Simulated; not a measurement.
# S2Ir4, r2SCAN: a self-consistent calculation at fixed positions

Program: an electronic-structure code (development build), plane waves with its own PAW datasets. The cell is a known structure type with other elements put in, at an estimated volume. It was generated, and needn't be a real material.

## Input

Lengths are in Å, energies in eV and positions fractional. Keys for the starting density, mixing and convergence are left out.

```yaml
crystal:
  lattice:
    - [0.0, 3.656201, 3.656201]
    - [3.656201, 0.0, 3.656201]
    - [3.656201, 3.656201, 0.0]
  atoms:
    - { symbol: S, position: [0.0, 0.0, 0.0] }
    - { symbol: S, position: [0.25, 0.25, 0.25] }
    - { symbol: Ir, position: [0.625, 0.625, 0.625] }
    - { symbol: Ir, position: [0.125, 0.625, 0.625] }
    - { symbol: Ir, position: [0.625, 0.625, 0.125] }
    - { symbol: Ir, position: [0.625, 0.125, 0.625] }
kpoints:
  mp_grid: { grid: [4, 4, 4], shift: [0.0, 0.0, 0.0] }
magnetization:
  spin_polarized: false
scf:
  occupations: { method: fermi_dirac, width: 0.116 }
  lower_state_search: "off"
hamiltonian:
  pseudopotentials: { kind: paw }
  xc: r2scan
basis:
  ecutwfc: 500
```

## Result

- Free energy: -49598.3125 eV per cell, -8266.3854 eV per atom (its zero depends on the PAW datasets)
- Energy extrapolated to zero smearing: -49598.1258 eV per cell
- Valence electrons: 80
- k-points at the start of the run: 8
- Spin: not polarised

Electrons near each atom are the smooth valence density's integral over a sphere (radii in Å: S 1.32, Ir 1.40). The spheres may overlap, only waves up to 11 Å⁻¹ are summed, and the values aren't ionic charges.

| Atom | Electrons |
|---|---|
| S 1 | 4.95 |
| S 2 | 4.95 |
| Ir 3 | 16.12 |
| Ir 4 | 16.12 |
| Ir 5 | 16.12 |
| Ir 6 | 16.12 |

Long-wave Fourier components of the smooth valence density, as its integral over the cell times exp(-iG·r), in electrons:

| h k l | d, Å | Re | Im |
|---|---|---|---|
| 0 0 1 | 4.222 | -14.2 | 14.2 |
| 0 1 0 | 4.222 | -14.2 | 14.2 |
| 1 0 0 | 4.222 | -14.2 | 14.2 |
| 1 1 1 | 4.222 | -14.2 | -14.2 |
| 0 1 -1 | 2.585 | 3.65 | 0.00 |
| 1 0 -1 | 2.585 | 3.65 | 0.00 |
| 1 1 2 | 2.585 | 3.65 | 0.00 |
| 1 2 1 | 2.585 | 3.65 | 0.00 |
| 1 -1 0 | 2.585 | 3.65 | 0.00 |
| 2 1 1 | 2.585 | 3.65 | 0.00 |
| 0 1 2 | 2.205 | 10.7 | 10.7 |
| 0 2 1 | 2.205 | 10.7 | 10.7 |
| 1 0 2 | 2.205 | 10.7 | 10.7 |
| 1 1 -1 | 2.205 | 10.7 | -10.7 |

This state isn't known to be the ground state.
